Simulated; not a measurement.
# Ni3Se2Pb2, r2SCAN: a self-consistent calculation at fixed positions

Program: an electronic-structure code (development build), plane waves with its own PAW datasets. The cell is strained, with displaced atoms. It was generated, and needn't be a real material.

## Input

Lengths are in Å, energies in eV and positions fractional. Keys for the starting density, mixing and convergence are left out.

```yaml
crystal:
  lattice:
    - [2.749997, 4.751486, -0.025303]
    - [-2.710037, 4.728415, 0.012258]
    - [-0.045165, -3.166352, 4.79422]
  atoms:
    - { symbol: Ni, position: [0.988804, 0.025504, 0.504601] }
    - { symbol: Ni, position: [0.520317, 0.976367, 0.508742] }
    - { symbol: Ni, position: [0.996173, 0.49822, 0.494595] }
    - { symbol: Se, position: [0.287296, 0.277189, 0.838829] }
    - { symbol: Se, position: [0.717911, 0.700717, 0.142292] }
    - { symbol: Pb, position: [0.499474, 0.488643, 0.490985] }
    - { symbol: Pb, position: [0.009652, 0.998677, 0.998951] }
kpoints:
  mp_grid: { grid: [4, 4, 4], shift: [0.0, 0.0, 0.5] }
magnetization:
  spin_polarized: false
scf:
  occupations: { method: fermi_dirac }
  lower_state_search: "off"
hamiltonian:
  pseudopotentials: { kind: paw }
  xc: r2scan
basis:
  ecutwfc: 500
```

## Result

- Free energy: -52335.5139 eV per cell, -7476.5020 eV per atom (its zero depends on the PAW datasets)
- Energy extrapolated to zero smearing: -52335.4596 eV per cell
- Valence electrons: 114
- k-points at the start of the run: 32
- Spin: not polarised

Electrons near each atom are the smooth valence density's integral over a sphere (radii in Å: Ni 1.38, Se 1.40, Pb 1.40). The spheres may overlap, only waves up to 11 Å⁻¹ are summed, and the values aren't ionic charges.

| Atom | Electrons |
|---|---|
| Ni 1 | 17.87 |
| Ni 2 | 17.87 |
| Ni 3 | 17.94 |
| Se 4 | 15.33 |
| Se 5 | 15.24 |
| Pb 6 | 12.08 |
| Pb 7 | 11.98 |

Long-wave Fourier components of the smooth valence density, as its integral over the cell times exp(-iG·r), in electrons:

| h k l | d, Å | Re | Im |
|---|---|---|---|
| 0 0 1 | 4.790 | -32.3 | 1.20 |
| 1 1 -1 | 4.505 | 11.5 | 1.42 |
| 0 1 0 | 4.493 | 9.13 | -1.43 |
| 1 0 0 | 4.491 | 10.1 | 2.95 |
| 1 0 -1 | 3.985 | -19.5 | -1.86 |
| 1 1 0 | 3.952 | -19.0 | -3.22 |
| 0 1 -1 | 3.923 | -19.3 | -1.50 |
| 0 1 1 | 2.872 | 14.8 | 4.71 |
| 1 1 -2 | 2.866 | 16.0 | -3.47 |
| 1 0 1 | 2.847 | 14.7 | -3.10 |
| 2 1 -1 | 2.745 | 20.8 | -0.24 |
| 1 -1 0 | 2.730 | 20.8 | 3.73 |
| 1 2 -1 | 2.725 | 20.6 | 7.16 |
| 1 0 -2 | 2.473 | -3.97 | 3.65 |

This state isn't known to be the ground state.
